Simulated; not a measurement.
# Mg2Pb, a composed functional: a self-consistent calculation at fixed positions

Program: an electronic-structure code (development build), plane waves with its own PAW datasets. The cell is a crystal's, with a point defect. It was generated, and needn't be a real material.

## Input

Lengths are in Å, energies in eV and positions fractional. Keys for the starting density, mixing and convergence are left out.

```yaml
crystal:
  lattice:
    - [0.223453, 3.307922, 3.164828]
    - [3.544846, -0.057428, 3.445709]
    - [3.441382, 3.485339, 0.046036]
  atoms:
    - { symbol: Mg, position: [0.998896, 0.989403, 0.015269] }
    - { symbol: Mg, position: [0.166552, 0.204367, 0.228289] }
    - { symbol: Pb, position: [0.891145, 0.617076, 0.794721] }
kpoints:
  mp_grid: { grid: [5, 5, 5], shift: [0.5, 0.0, 0.5] }
magnetization:
  spin_polarized: false
scf:
  occupations: { method: fermi_dirac, width: 0.0811 }
  lower_state_search: "off"
hamiltonian:
  pseudopotentials: { kind: paw }
  xc:
    exchange: { pbe: { weight: 1.0, kappa: 0.875, mu: 0.2049 } }
    correlation: { pbe: { weight: 1.0, beta: 0.0568 } }
basis:
  ecutwfc: 420
```

## Result

- Free energy: -15735.4148 eV per cell, -5245.1383 eV per atom (its zero depends on the PAW datasets)
- Energy extrapolated to zero smearing: -15735.4058 eV per cell
- Valence electrons: 34
- k-points at the start of the run: 63
- Spin: not polarised

Electrons near each atom are the smooth valence density's integral over a sphere (radii in Å: Mg 1.40, Pb 1.40). The spheres may overlap, only waves up to 11 Å⁻¹ are summed, and the values aren't ionic charges.

| Atom | Electrons |
|---|---|
| Mg 1 | 9.11 |
| Mg 2 | 9.08 |
| Pb 3 | 12.25 |

Long-wave Fourier components of the smooth valence density, as the integral over the cell of the density times exp(-iG·r), in electrons:

| h k l | d, Å | Re | Im |
|---|---|---|---|
| 0 1 0 | 4.053 | 2.99 | -0.58 |
| 1 1 1 | 3.957 | -1.66 | -4.66 |
| 0 0 1 | 3.879 | 11.5 | 0.56 |
| 1 0 0 | 3.616 | 18.4 | -0.92 |
| 1 0 1 | 3.417 | -1.72 | 2.53 |
| 0 1 1 | 3.367 | -6.46 | -7.73 |
| 1 1 0 | 3.264 | -5.85 | -4.38 |
| 1 2 1 | 2.470 | 13.6 | 9.13 |
| 0 1 -1 | 2.451 | 15.2 | 7.13 |
| 1 1 2 | 2.448 | 14.0 | 1.58 |
| 1 -1 0 | 2.351 | 11.6 | -4.26 |
| 2 1 1 | 2.279 | 8.54 | 1.15 |
| 1 0 -1 | 2.235 | 16.1 | 0.04 |
| 1 2 2 | 2.096 | 10.7 | 2.97 |

This state isn't known to be the ground state.
